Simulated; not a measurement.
# AgBSc3, r2SCAN: a self-consistent calculation at fixed positions

Program: an electronic-structure code (development build), plane waves with its own PAW datasets. The cell is a known structure type with other elements put in, at an estimated volume. It was generated, and needn't be a real material.

## Input

Lengths are in Å, energies in eV and positions fractional. Keys for the starting density, mixing and convergence are left out.

```yaml
crystal:
  lattice:
    - [4.37241, 0.0, 0.0]
    - [0.0, 4.37241, 0.0]
    - [0.0, 0.0, 4.37241]
  atoms:
    - { symbol: Ag, position: [0.0, 0.0, 0.0] }
    - { symbol: B, position: [0.5, 0.5, 0.5] }
    - { symbol: Sc, position: [0.0, 0.5, 0.5] }
    - { symbol: Sc, position: [0.5, 0.0, 0.5] }
    - { symbol: Sc, position: [0.5, 0.5, 0.0] }
kpoints:
  mp_grid: { grid: [4, 4, 4], shift: [0.5, 0.5, 0.5] }
magnetization:
  spin_polarized: false
scf:
  occupations: { method: fermi_dirac, width: 0.0114 }
  lower_state_search: "off"
hamiltonian:
  pseudopotentials: { kind: paw }
  xc: r2scan
basis:
  ecutwfc: 500
```

## Result

- Free energy: -14182.1957 eV per cell, -2836.4391 eV per atom (its zero depends on the PAW datasets)
- Energy extrapolated to zero smearing: -14182.1957 eV per cell
- Valence electrons: 55
- k-points at the start of the run: 4
- Spin: not polarised

Electrons near each atom are the smooth valence density's integral over a sphere (radii in Å: Ag 1.40, B 1.15, Sc 1.40). The spheres may overlap, only waves up to 11 Å⁻¹ are summed, and the values aren't ionic charges.

| Atom | Electrons |
|---|---|
| Ag 1 | 18.19 |
| B 2 | 3.35 |
| Sc 3 | 9.82 |
| Sc 4 | 9.82 |
| Sc 5 | 9.82 |

Long-wave Fourier components of the smooth valence density, as its integral over the cell times exp(-iG·r), in electrons:

| h k l | d, Å | Re | Im |
|---|---|---|---|
| 0 0 1 | 4.372 | 5.00 | 0.00 |
| 0 1 0 | 4.372 | 5.00 | 0.00 |
| 1 0 0 | 4.372 | 5.00 | 0.00 |
| 0 1 1 | 3.092 | 8.16 | 0.00 |
| 0 1 -1 | 3.092 | 8.16 | 0.00 |
| 1 0 1 | 3.092 | 8.16 | 0.00 |
| 1 0 -1 | 3.092 | 8.16 | 0.00 |
| 1 1 0 | 3.092 | 8.16 | 0.00 |
| 1 -1 0 | 3.092 | 8.16 | 0.00 |
| 1 1 1 | 2.524 | 25.8 | 0.00 |
| 1 1 -1 | 2.524 | 25.8 | 0.00 |
| 1 -1 1 | 2.524 | 25.8 | 0.00 |
| 1 -1 -1 | 2.524 | 25.8 | 0.00 |
| 0 0 2 | 2.186 | 23.9 | 0.00 |

This state isn't known to be the ground state.
